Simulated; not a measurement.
# Ho2Ba2Fe4O10, PBE: a self-consistent calculation at fixed positions

Program: an electronic-structure code (development build), plane waves with its own PAW datasets. The cell is a slab in vacuum. It was generated, and needn't be a real material.

## Input

Lengths are in Å, energies in eV and positions fractional. Keys for the starting density, mixing and convergence are left out.

```yaml
crystal:
  lattice:
    - [3.855433, 0.0, 0.0]
    - [0.006169, -3.892587, 0.0]
    - [0.0, 0.0, 30.14780463]
  atoms:
    - { symbol: Ho, position: [0.014075, 0.986431, 0.40989067], spin: 4.0 }
    - { symbol: Ho, position: [0.950676, 0.947814, 0.65818579], spin: -4.0 }
    - { symbol: Ba, position: [0.999047, 0.988812, 0.28609348], spin: 0.0 }
    - { symbol: Ba, position: [0.028473, 0.96664, 0.53469604], spin: 0.0 }
    - { symbol: Fe, position: [0.50613, 0.462943, 0.34965282], spin: 4.0 }
    - { symbol: Fe, position: [0.46072, 0.44385, 0.60154884], spin: -4.0 }
    - { symbol: Fe, position: [0.484467, 0.474777, 0.46601608], spin: 4.0 }
    - { symbol: Fe, position: [0.473959, 0.439708, 0.71805576], spin: -4.0 }
    - { symbol: O, position: [0.522458, 0.471534, 0.28194425], spin: 0.0 }
    - { symbol: O, position: [0.508127, 0.441689, 0.53277866], spin: 0.0 }
    - { symbol: O, position: [0.015426, 0.504567, 0.36325409], spin: 0.0 }
    - { symbol: O, position: [0.953015, 0.456774, 0.60804116], spin: 0.0 }
    - { symbol: O, position: [0.988006, 0.457441, 0.45717367], spin: 0.0 }
    - { symbol: O, position: [0.947872, 0.445668, 0.70252133], spin: 0.0 }
    - { symbol: O, position: [0.481902, 0.979944, 0.36006662], spin: 0.0 }
    - { symbol: O, position: [0.462683, 0.929594, 0.6122044], spin: 0.0 }
    - { symbol: O, position: [0.46622, 0.970092, 0.45665425], spin: 0.0 }
    - { symbol: O, position: [0.504828, 0.883018, 0.70377827], spin: 0.0 }
kpoints:
  mp_grid: { grid: [5, 5, 1], shift: [0.0, 0.0, 0.0] }
magnetization:
  spin_polarized: true
scf:
  occupations: { method: fermi_dirac }
hamiltonian:
  pseudopotentials: { kind: paw }
  xc: pbe
efield:
  axis: 3
  dipole_correction: true
  amplitude: -0.076
basis:
  ecutwfc: 420
```

## Result

- Free energy: -58145.7172 eV per cell, -3230.3176 eV per atom (its zero depends on the PAW datasets)
- Energy extrapolated to zero smearing: -58145.5110 eV per cell
- Valence electrons: 186
- k-points at the start of the run: 13
- Spin: collinear
- Total spin moment of the cell: about 0.6 μB

Electrons near each atom are the smooth valence density's integral over a sphere (radii in Å: Ho 1.40, Ba 1.40, Fe 1.40, O 0.95). The spheres may overlap, only waves up to 11 Å⁻¹ are summed, and the values aren't ionic charges. The spin moments are the program's own, from other spheres that don't overlap.

| Atom | Electrons | Spin moment, μB |
|---|---|---|
| Ho 1 | 18.96 | 3.74 |
| Ho 2 | 18.95 | -3.78 |
| Ba 3 | 7.41 | 0.00 |
| Ba 4 | 7.43 | 0.00 |
| Fe 5 | 16.06 | 3.14 |
| Fe 6 | 16.14 | -2.81 |
| Fe 7 | 16.15 | 2.92 |
| Fe 8 | 15.94 | -2.70 |
| O 9 | 5.59 | 0.17 |
| O 10 | 5.65 | 0.02 |
| O 11 | 5.71 | 0.18 |
| O 12 | 5.71 | -0.14 |
| O 13 | 5.71 | 0.15 |
| O 14 | 5.68 | -0.12 |
| O 15 | 5.71 | 0.17 |
| O 16 | 5.71 | -0.13 |
| O 17 | 5.72 | 0.14 |
| O 18 | 5.71 | -0.15 |

Long-wave Fourier components of the smooth valence density, as its integral over the cell times exp(-iG·r), in electrons:

| h k l | d, Å | Re | Im |
|---|---|---|---|
| 0 0 1 | 30.148 | -121 | 9.75 |
| 0 0 2 | 15.074 | 0.45 | -0.21 |
| 0 0 3 | 10.049 | 52.4 | -19.7 |
| 0 0 4 | 7.537 | -22.9 | 25.4 |
| 0 0 5 | 6.030 | -8.96 | -12.2 |
| 0 0 6 | 5.025 | 0.40 | 2.17 |
| 0 0 7 | 4.307 | 12.2 | -11.7 |
| 0 1 0 | 3.893 | -19.5 | -6.07 |
| 0 1 1 | 3.861 | 9.38 | 1.19 |
| 0 1 -1 | 3.861 | 11.9 | 6.74 |
| 1 0 0 | 3.855 | -20.3 | -2.05 |
| 1 0 1 | 3.824 | 8.09 | 0.87 |
| 1 0 -1 | 3.824 | 13.6 | 6.01 |
| 0 1 2 | 3.769 | 3.16 | -0.84 |

This state isn't known to be the ground state. An open f shell has many self-consistent states, and a run often ends in a higher one.
